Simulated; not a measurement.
# Co2VGaMn4Mg4, PBE: a self-consistent calculation at fixed positions

Program: an electronic-structure code (development build), plane waves with its own PAW datasets. The cell is a stack of two films. It was generated, and needn't be a real material.

## Input

Lengths are in Å, energies in eV and positions fractional. Keys for the starting density, mixing and convergence are left out.

```yaml
crystal:
  lattice:
    - [4.214388, 0.019928, 0.00359]
    - [2.089936, -3.680246, 0.066545]
    - [0.009673, -0.201455, 11.165456]
  atoms:
    - { symbol: Co, position: [0.099953, 0.020024, 0.229204] }
    - { symbol: Co, position: [0.424225, 0.300961, 0.093463] }
    - { symbol: V, position: [0.083389, 0.963531, 0.027166] }
    - { symbol: Ga, position: [0.771796, 0.633345, 0.164389] }
    - { symbol: Mn, position: [0.617423, 0.663863, 0.400848] }
    - { symbol: Mn, position: [0.961979, 0.033258, 0.768876] }
    - { symbol: Mn, position: [0.948418, 0.996652, 0.499642] }
    - { symbol: Mn, position: [0.286167, 0.342125, 0.850105] }
    - { symbol: Mg, position: [0.264033, 0.364695, 0.582131] }
    - { symbol: Mg, position: [0.653322, 0.657963, 0.940656] }
    - { symbol: Mg, position: [0.29818, 0.366607, 0.31842] }
    - { symbol: Mg, position: [0.579809, 0.706823, 0.675318] }
kpoints:
  mp_grid: { grid: [5, 5, 2], shift: [0.5, 0.0, 0.0] }
magnetization:
  spin_polarized: false
scf:
  occupations: { method: gaussian, width: 0.0228 }
  lower_state_search: "off"
hamiltonian:
  pseudopotentials: { kind: paw }
  xc: pbe
basis:
  ecutwfc: 420
```

## Result

- Free energy: -40232.1947 eV per cell, -3352.6829 eV per atom (its zero depends on the PAW datasets)
- Energy extrapolated to zero smearing: -40232.1928 eV per cell
- Valence electrons: 160
- k-points at the start of the run: 26
- Spin: not polarised

Electrons near each atom are the smooth valence density's integral over a sphere (radii in Å: Co 1.39, V 1.40, Ga 1.40, Mn 1.40, Mg 1.40). The spheres may overlap, only waves up to 11 Å⁻¹ are summed, and the values aren't ionic charges.

| Atom | Electrons |
|---|---|
| Co 1 | 16.89 |
| Co 2 | 16.86 |
| V 3 | 12.34 |
| Ga 4 | 12.48 |
| Mn 5 | 14.40 |
| Mn 6 | 14.42 |
| Mn 7 | 14.36 |
| Mn 8 | 14.44 |
| Mg 9 | 9.26 |
| Mg 10 | 9.49 |
| Mg 11 | 9.50 |
| Mg 12 | 9.23 |

Long-wave Fourier components of the smooth valence density, as its integral over the cell times exp(-iG·r), in electrons:

| h k l | d, Å | Re | Im |
|---|---|---|---|
| 0 0 1 | 11.160 | 10.9 | -12.7 |
| 0 0 2 | 5.580 | -3.29 | -5.59 |
| 0 0 3 | 3.720 | -14.7 | -8.75 |
| 0 1 0 | 3.688 | 5.91 | -4.82 |
| 1 0 0 | 3.674 | 5.36 | -11.4 |
| 1 1 0 | 3.644 | 6.89 | -5.45 |
| 0 1 1 | 3.540 | 0.60 | -7.87 |
| 1 0 -1 | 3.507 | -2.25 | -9.26 |
| 1 1 1 | 3.484 | -11.8 | 5.15 |
| 1 0 1 | 3.473 | -5.16 | -6.70 |
| 0 1 -1 | 3.466 | -3.97 | -10.5 |
| 1 1 -1 | 3.445 | 4.14 | 2.36 |
| 0 1 2 | 3.129 | -7.29 | -1.33 |
| 1 0 -2 | 3.091 | -7.64 | 7.99 |

This state isn't known to be the ground state.
